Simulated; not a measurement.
# Ba3O8P2, a composed functional: a self-consistent calculation at fixed positions

Program: an electronic-structure code (development build), plane waves with its own PAW datasets. The cell is disordered. It was generated, and needn't be a real material.

## Input

Lengths are in Å, energies in eV and positions fractional. Keys for the starting density, mixing and convergence are left out.

```yaml
crystal:
  lattice:
    - [6.509087, 0.144077, -0.309012]
    - [0.763921, 5.504193, -0.123291]
    - [1.157194, -0.653639, 5.886345]
  atoms:
    - { symbol: Ba, position: [0.472711, 0.089745, 0.695458] }
    - { symbol: Ba, position: [0.972963, 0.902039, 0.356083] }
    - { symbol: O, position: [0.077579, 0.998694, 0.787157] }
    - { symbol: O, position: [0.807591, 0.538609, 0.5651] }
    - { symbol: Ba, position: [0.467428, 0.620434, 0.055789] }
    - { symbol: O, position: [0.631506, 0.681735, 0.418436] }
    - { symbol: O, position: [0.657554, 0.015997, 0.112405] }
    - { symbol: O, position: [0.844966, 0.346686, 0.885255] }
    - { symbol: O, position: [0.990763, 0.362086, 0.239149] }
    - { symbol: O, position: [0.626228, 0.278258, 0.316558] }
    - { symbol: O, position: [0.046858, 0.690488, 0.74369] }
    - { symbol: P, position: [0.070335, 0.337191, 0.616819] }
    - { symbol: P, position: [0.339152, 0.160153, 0.252197] }
kpoints:
  mp_grid: { grid: [3, 4, 3], shift: [0.0, 0.5, 0.5] }
magnetization:
  spin_polarized: false
scf:
  occupations: { method: fermi_dirac, width: 0.0523 }
  lower_state_search: "off"
hamiltonian:
  pseudopotentials: { kind: paw }
  xc:
    exchange: { pbe: { weight: 1.0, kappa: 1.196, mu: 0.2074 } }
    correlation: pbesol
basis:
  ecutwfc: 420
```

## Result

- Free energy: -23914.2587 eV per cell, -1839.5584 eV per atom (its zero depends on the PAW datasets)
- Energy extrapolated to zero smearing: -23914.2344 eV per cell
- Valence electrons: 88
- k-points at the start of the run: 18
- Spin: not polarised

Electrons near each atom are the smooth valence density's integral over a sphere (radii in Å: Ba 1.40, O 0.95, P 1.39). The spheres may overlap, only waves up to 11 Å⁻¹ are summed, and the values aren't ionic charges.

| Atom | Electrons |
|---|---|
| Ba 1 | 7.46 |
| Ba 2 | 7.44 |
| O 3 | 5.41 |
| O 4 | 5.44 |
| Ba 5 | 7.42 |
| O 6 | 5.48 |
| O 7 | 5.45 |
| O 8 | 5.40 |
| O 9 | 5.36 |
| O 10 | 5.38 |
| O 11 | 5.43 |
| P 12 | 4.62 |
| P 13 | 4.47 |

Long-wave Fourier components of the smooth valence density, as the integral over the cell of the density times exp(-iG·r), in electrons:

| h k l | d, Å | Re | Im |
|---|---|---|---|
| 1 0 0 | 6.349 | 4.56 | 12.4 |
| 0 0 1 | 5.923 | -5.20 | -2.92 |
| 0 1 0 | 5.441 | 0.23 | -4.36 |
| 1 0 1 | 4.731 | 2.09 | 5.84 |
| 1 1 0 | 4.550 | -2.25 | -6.38 |
| 0 1 -1 | 4.291 | 5.66 | -3.77 |
| 1 0 -1 | 4.018 | -10.7 | -12.8 |
| 1 -1 0 | 3.811 | -4.36 | -7.61 |
| 0 1 1 | 3.773 | -0.87 | -2.41 |
| 1 1 1 | 3.624 | 9.38 | 0.30 |
| 1 1 -1 | 3.593 | 5.57 | 2.55 |
| 1 -1 1 | 3.518 | 3.80 | 6.16 |
| 2 0 0 | 3.174 | 14.3 | -7.30 |
| 2 0 1 | 3.008 | -2.74 | 4.84 |

This state isn't known to be the ground state.
